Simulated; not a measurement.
# SrFeO2, r2SCAN: a self-consistent calculation at fixed positions

Program: an electronic-structure code (development build), plane waves with its own PAW datasets. The cell is strained, with displaced atoms. It was generated, and needn't be a real material.

## Input

Lengths are in Å, energies in eV and positions fractional. Keys for the starting density, mixing and convergence are left out.

```yaml
crystal:
  lattice:
    - [4.132336, -0.102987, -0.011015]
    - [-0.102987, 3.964447, 0.000984]
    - [-0.00959, 0.000857, 3.510702]
  atoms:
    - { symbol: Sr, position: [0.465703, 0.514797, 0.487212] }
    - { symbol: Fe, position: [0.005434, 0.035764, 0.015943] }
    - { symbol: O, position: [0.482153, 0.999634, 0.95257] }
    - { symbol: O, position: [0.001488, 0.462888, 0.96926] }
kpoints:
  mp_grid: { grid: [4, 5, 5], shift: [0.5, 0.0, 0.0] }
magnetization:
  spin_polarized: true
scf:
  occupations: { method: fermi_dirac }
hamiltonian:
  pseudopotentials: { kind: paw }
  xc: r2scan
basis:
  ecutwfc: 500
```

## Result

- Free energy: -9181.0622 eV per cell, -2295.2656 eV per atom (its zero depends on the PAW datasets)
- Energy extrapolated to zero smearing: -9181.0436 eV per cell
- Valence electrons: 38
- k-points at the start of the run: 50
- Spin: collinear
- Total spin moment of the cell: about 3.8 μB

Electrons near each atom are the smooth valence density's integral over a sphere (radii in Å: Sr 1.40, Fe 1.40, O 0.95). The spheres may overlap, only waves up to 11 Å⁻¹ are summed, and the values aren't ionic charges. The spin moments are the program's own, from other spheres that don't overlap.

| Atom | Electrons | Spin moment, μB |
|---|---|---|
| Sr 1 | 8.09 | -0.01 |
| Fe 2 | 16.05 | 2.97 |
| O 3 | 5.68 | 0.15 |
| O 4 | 5.78 | 0.18 |

Long-wave Fourier components of the smooth valence density, as the integral over the cell of the density times exp(-iG·r), in electrons:

| h k l | d, Å | Re | Im |
|---|---|---|---|
| 1 0 0 | 4.128 | 6.83 | -2.47 |
| 0 1 0 | 3.961 | 6.58 | -3.52 |
| 0 0 1 | 3.511 | 16.2 | 0.77 |
| 1 -1 0 | 2.933 | 6.49 | 4.12 |
| 1 1 0 | 2.788 | 6.22 | -3.78 |
| 1 0 -1 | 2.682 | 14.5 | 1.17 |
| 1 0 1 | 2.667 | 14.4 | -1.16 |
| 0 1 1 | 2.627 | 13.9 | -3.85 |
| 0 1 -1 | 2.627 | 14.0 | -3.34 |
| 1 -1 -1 | 2.256 | -0.72 | 4.17 |
| 1 -1 1 | 2.247 | -0.29 | -1.51 |
| 1 1 -1 | 2.187 | -0.60 | -1.05 |
| 1 1 1 | 2.180 | -0.52 | -6.50 |
| 2 0 0 | 2.064 | 17.3 | 1.08 |

This state isn't known to be the ground state.
